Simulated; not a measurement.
# V4F2, a composed functional +U: a self-consistent calculation at fixed positions

Program: an electronic-structure code (development build), plane waves with its own PAW datasets. The cell is a known structure type with other elements put in, at an estimated volume. It was generated, and needn't be a real material.

## Input

Lengths are in Å, energies in eV and positions fractional. Keys for the starting density, mixing and convergence are left out.

```yaml
crystal:
  lattice:
    - [2.73390637, 2.73390637, 5.46781273]
    - [5.46781273, 2.73390637, 2.73390637]
    - [2.73390637, 5.46781273, 2.73390637]
  atoms:
    - { symbol: V, position: [0.125, 0.125, 0.125], spin: 2.0 }
    - { symbol: V, position: [0.625, 0.625, 0.625], spin: 2.0 }
    - { symbol: V, position: [0.375, 0.375, 0.375], spin: 2.0 }
    - { symbol: V, position: [0.875, 0.875, 0.875], spin: 2.0 }
    - { symbol: F, position: [0.0, 0.0, 0.0] }
    - { symbol: F, position: [0.5, 0.5, 0.5] }
kpoints:
  mp_grid: { grid: [6, 6, 6], shift: [0.0, 0.0, 0.0] }
magnetization:
  spin_polarized: true
scf:
  occupations: { method: fermi_dirac }
hamiltonian:
  pseudopotentials: { kind: paw }
  xc:
    exchange: { pbe: { weight: 1.0, kappa: 0.586, mu: 0.2296 } }
    correlation: { lda: 1.0 }
  hubbard:
    projectors: all-electron-ortho-atomic
    sites: [{ species: V, l: d, u_eff: 5.52 }]
basis:
  ecutwfc: 420
```

## Result

- Free energy: -13362.9362 eV per cell, -2227.1560 eV per atom (its zero depends on the PAW datasets)
- Energy extrapolated to zero smearing: -13362.9135 eV per cell
- Valence electrons: 66
- k-points at the start of the run: 112 (the crystal's symmetry wasn't imposed)
- Spin: collinear
- Total spin moment of the cell: about 0.0 μB

Electrons near each atom are the smooth valence density's integral over a sphere (radii in Å: V 1.40, F 0.96). The spheres may overlap, only waves up to 11 Å⁻¹ are summed, and the values aren't ionic charges. The spin moments are the program's own, from other spheres that don't overlap.

| Atom | Electrons | Spin moment, μB |
|---|---|---|
| V 1 | 12.15 | -2.85 |
| V 2 | 12.15 | -2.85 |
| V 3 | 12.15 | 2.85 |
| V 4 | 12.15 | 2.85 |
| F 5 | 6.77 | 0.00 |
| F 6 | 6.77 | 0.00 |

Long-wave Fourier components of the smooth valence density, as its integral over the cell times exp(-iG·r), in electrons:

| h k l | d, Å | Re | Im |
|---|---|---|---|
| 1 0 0 | 3.297 | 0.00 | -0.04 |
| 0 0 1 | 3.297 | 0.00 | 0.04 |
| 2 2 2 | 3.157 | 11.0 | 0.00 |
| 0 1 1 | 3.157 | 11.0 | 0.00 |
| 1 1 0 | 3.157 | 11.0 | 0.00 |
| 1 0 1 | 3.157 | 11.1 | 0.00 |
| 1 1 2 | 2.734 | -21.5 | 0.00 |
| 1 2 1 | 2.734 | -21.5 | 0.00 |
| 2 1 1 | 2.734 | -21.5 | 0.00 |
| 1 2 2 | 2.509 | 0.00 | 0.28 |
| 2 2 1 | 2.509 | 0.00 | -0.28 |
| 3 3 2 | 1.933 | 30.6 | 0.00 |
| 2 3 3 | 1.933 | 30.6 | 0.00 |
| 3 2 3 | 1.933 | 30.0 | 0.00 |

This state isn't known to be the ground state.
